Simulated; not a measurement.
# Lu2N6C3, PBE: a self-consistent calculation at fixed positions

Program: an electronic-structure code (development build), plane waves with its own PAW datasets. The cell matches entry 4332821 of the Crystallography Open Database, at 0.972 times its volume per atom.

## Input

Lengths are in Å, energies in eV and positions fractional. Keys for the starting density, mixing and convergence are left out.

```yaml
crystal:
  lattice:
    - [3.107291, 1.793999, 4.847943]
    - [-3.107291, 1.793999, 4.847943]
    - [0.0, -3.587987, 4.847943]
  atoms:
    - { symbol: Lu, position: [0.1716, 0.1716, 0.1716] }
    - { symbol: Lu, position: [0.8284, 0.8284, 0.8284] }
    - { symbol: "N", position: [0.8193, 0.4075, 0.0093] }
    - { symbol: "N", position: [0.0093, 0.8193, 0.4075] }
    - { symbol: "N", position: [0.4075, 0.0093, 0.8193] }
    - { symbol: "N", position: [0.9907, 0.5925, 0.1807] }
    - { symbol: "N", position: [0.5925, 0.1807, 0.9907] }
    - { symbol: "N", position: [0.1807, 0.9907, 0.5925] }
    - { symbol: C, position: [0.2975, 0.0, 0.7025] }
    - { symbol: C, position: [0.7025, 0.2975, 0.0] }
    - { symbol: C, position: [0.0, 0.7025, 0.2975] }
kpoints:
  mp_grid: { grid: [4, 4, 4], shift: [0.5, 0.5, 0.5] }
magnetization:
  spin_polarized: false
scf:
  occupations: { method: fermi_dirac }
  lower_state_search: "off"
hamiltonian:
  pseudopotentials: { kind: paw }
  xc: pbe
basis:
  ecutwfc: 420
```

## Result

- Free energy: -32529.1975 eV per cell, -2957.1998 eV per atom (its zero depends on the PAW datasets)
- Energy extrapolated to zero smearing: -32529.1975 eV per cell
- Valence electrons: 92
- k-points at the start of the run: 10
- Spin: not polarised

Electrons near each atom are the smooth valence density's integral over a sphere (radii in Å: Lu 1.40, N 1.02, C 1.06). The spheres may overlap, only waves up to 11 Å⁻¹ are summed, and the values aren't ionic charges.

| Atom | Electrons |
|---|---|
| Lu 1 | 23.07 |
| Lu 2 | 23.07 |
| N 3 | 5.46 |
| N 4 | 5.46 |
| N 5 | 5.46 |
| N 6 | 5.46 |
| N 7 | 5.46 |
| N 8 | 5.46 |
| C 9 | 5.40 |
| C 10 | 5.40 |
| C 11 | 5.40 |

Long-wave Fourier components of the smooth valence density, as the integral over the cell of the density times exp(-iG·r), in electrons:

| h k l | d, Å | Re | Im |
|---|---|---|---|
| 0 0 1 | 5.048 | 26.6 | 0.00 |
| 0 1 0 | 5.048 | 26.6 | 0.00 |
| 1 0 0 | 5.048 | 26.6 | 0.00 |
| 1 1 1 | 4.848 | -30.4 | 0.00 |
| 1 1 0 | 4.326 | -23.3 | 0.00 |
| 0 1 1 | 4.326 | -23.3 | 0.00 |
| 1 0 1 | 4.326 | -23.3 | 0.00 |
| 0 1 -1 | 3.107 | 22.8 | -20.3 |
| 1 0 -1 | 3.107 | 22.8 | 20.3 |
| 1 -1 0 | 3.107 | 22.8 | -20.3 |
| 1 2 1 | 3.013 | -10.1 | 0.00 |
| 2 1 1 | 3.013 | -10.1 | 0.00 |
| 1 1 2 | 3.013 | -10.1 | 0.00 |
| 1 1 -1 | 2.646 | 4.42 | 0.00 |

This state isn't known to be the ground state.
